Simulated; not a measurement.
# H10Y10C5, PBEsol: a self-consistent calculation at fixed positions

Program: an electronic-structure code (development build), plane waves with its own PAW datasets. The cell is a slab in vacuum. It was generated, and needn't be a real material.

## Input

Lengths are in Å, energies in eV and positions fractional. Keys for the starting density, mixing and convergence are left out.

```yaml
crystal:
  lattice:
    - [3.768663, 0.0, 0.0]
    - [1.950925, 3.2117, 0.0]
    - [0.0, 0.0, 45.90537472]
  atoms:
    - { symbol: H, position: [0.355633, 0.332596, 0.26225067] }
    - { symbol: H, position: [0.326445, 0.320185, 0.39639096] }
    - { symbol: H, position: [0.313562, 0.195187, 0.52428882] }
    - { symbol: H, position: [0.253481, 0.152045, 0.66452514] }
    - { symbol: H, position: [0.282593, 0.14581, 0.78728465] }
    - { symbol: H, position: [0.69151, 0.587025, 0.24109965] }
    - { symbol: H, position: [0.679284, 0.515743, 0.36230016] }
    - { symbol: H, position: [0.63002, 0.642165, 0.49490079] }
    - { symbol: H, position: [0.674415, 0.569845, 0.63068204] }
    - { symbol: H, position: [0.558486, 0.526207, 0.76321362] }
    - { symbol: "Y", position: [0.341424, 0.333583, 0.21834451] }
    - { symbol: "Y", position: [0.359028, 0.247594, 0.34417413] }
    - { symbol: "Y", position: [0.432998, 0.112462, 0.47588799] }
    - { symbol: "Y", position: [0.180772, 0.195704, 0.60420207] }
    - { symbol: "Y", position: [0.266873, 0.167058, 0.74085076] }
    - { symbol: "Y", position: [0.699504, 0.561569, 0.28662926] }
    - { symbol: "Y", position: [0.747803, 0.524613, 0.41720219] }
    - { symbol: "Y", position: [0.525136, 0.600424, 0.54811306] }
    - { symbol: "Y", position: [0.682563, 0.498499, 0.68378105] }
    - { symbol: "Y", position: [0.682805, 0.407783, 0.8148365] }
    - { symbol: C, position: [0.995362, 0.987234, 0.1851635] }
    - { symbol: C, position: [0.982078, 0.007236, 0.31947692] }
    - { symbol: C, position: [0.025528, 0.838551, 0.45195785] }
    - { symbol: C, position: [0.053068, 0.914764, 0.57459948] }
    - { symbol: C, position: [0.927292, 0.827129, 0.70914404] }
kpoints:
  mp_grid: { grid: [6, 6, 1], shift: [0.5, 0.0, 0.0] }
magnetization:
  spin_polarized: false
scf:
  occupations: { method: fermi_dirac }
  lower_state_search: "off"
hamiltonian:
  pseudopotentials: { kind: paw }
  xc: pbesol
efield:
  axis: 3
  dipole_correction: true
basis:
  ecutwfc: 420
```

## Result

- Free energy: -39342.1828 eV per cell, -1573.6873 eV per atom (its zero depends on the PAW datasets)
- Energy extrapolated to zero smearing: -39342.0342 eV per cell
- Valence electrons: 140
- k-points at the start of the run: 18
- Spin: not polarised

Electrons near each atom are the smooth valence density's integral over a sphere (radii in Å: H 0.66, Y 1.40, C 1.06). The spheres may overlap, only waves up to 11 Å⁻¹ are summed, and the values aren't ionic charges.

| Atom | Electrons |
|---|---|
| H 1 | 0.68 |
| H 2 | 0.66 |
| H 3 | 0.65 |
| H 4 | 0.65 |
| H 5 | 0.63 |
| H 6 | 0.66 |
| H 7 | 0.65 |
| H 8 | 0.71 |
| H 9 | 0.65 |
| H 10 | 0.63 |
| Y 11 | 8.87 |
| Y 12 | 9.04 |
| Y 13 | 9.19 |
| Y 14 | 9.30 |
| Y 15 | 8.90 |
| Y 16 | 8.95 |
| Y 17 | 8.86 |
| Y 18 | 9.24 |
| Y 19 | 9.06 |
| Y 20 | 8.72 |
| C 21 | 3.13 |
| C 22 | 3.65 |
| C 23 | 3.62 |
| C 24 | 4.02 |
| C 25 | 3.65 |

Long-wave Fourier components of the smooth valence density, as its integral over the cell times exp(-iG·r), in electrons:

| h k l | d, Å | Re | Im |
|---|---|---|---|
| 0 0 1 | 45.905 | -59.5 | 0.88 |
| 0 0 2 | 22.953 | -27.1 | 2.93 |
| 0 0 3 | 15.302 | 1.08 | 0.27 |
| 0 0 4 | 11.476 | 15.9 | -2.80 |
| 0 0 5 | 9.181 | 5.15 | 0.53 |
| 0 0 6 | 7.651 | -2.06 | -2.19 |
| 0 0 7 | 6.558 | 8.70 | -6.44 |
| 0 0 8 | 5.738 | -24.5 | 19.6 |
| 0 0 9 | 5.101 | 5.58 | -7.41 |
| 0 0 10 | 4.590 | 8.30 | -6.86 |
| 0 0 11 | 4.173 | 2.77 | -3.64 |
| 0 0 12 | 3.825 | 0.36 | 3.90 |
| 0 0 13 | 3.531 | -3.88 | 8.03 |
| 1 1 0 | 3.280 | -4.64 | -17.2 |

This state isn't known to be the ground state.
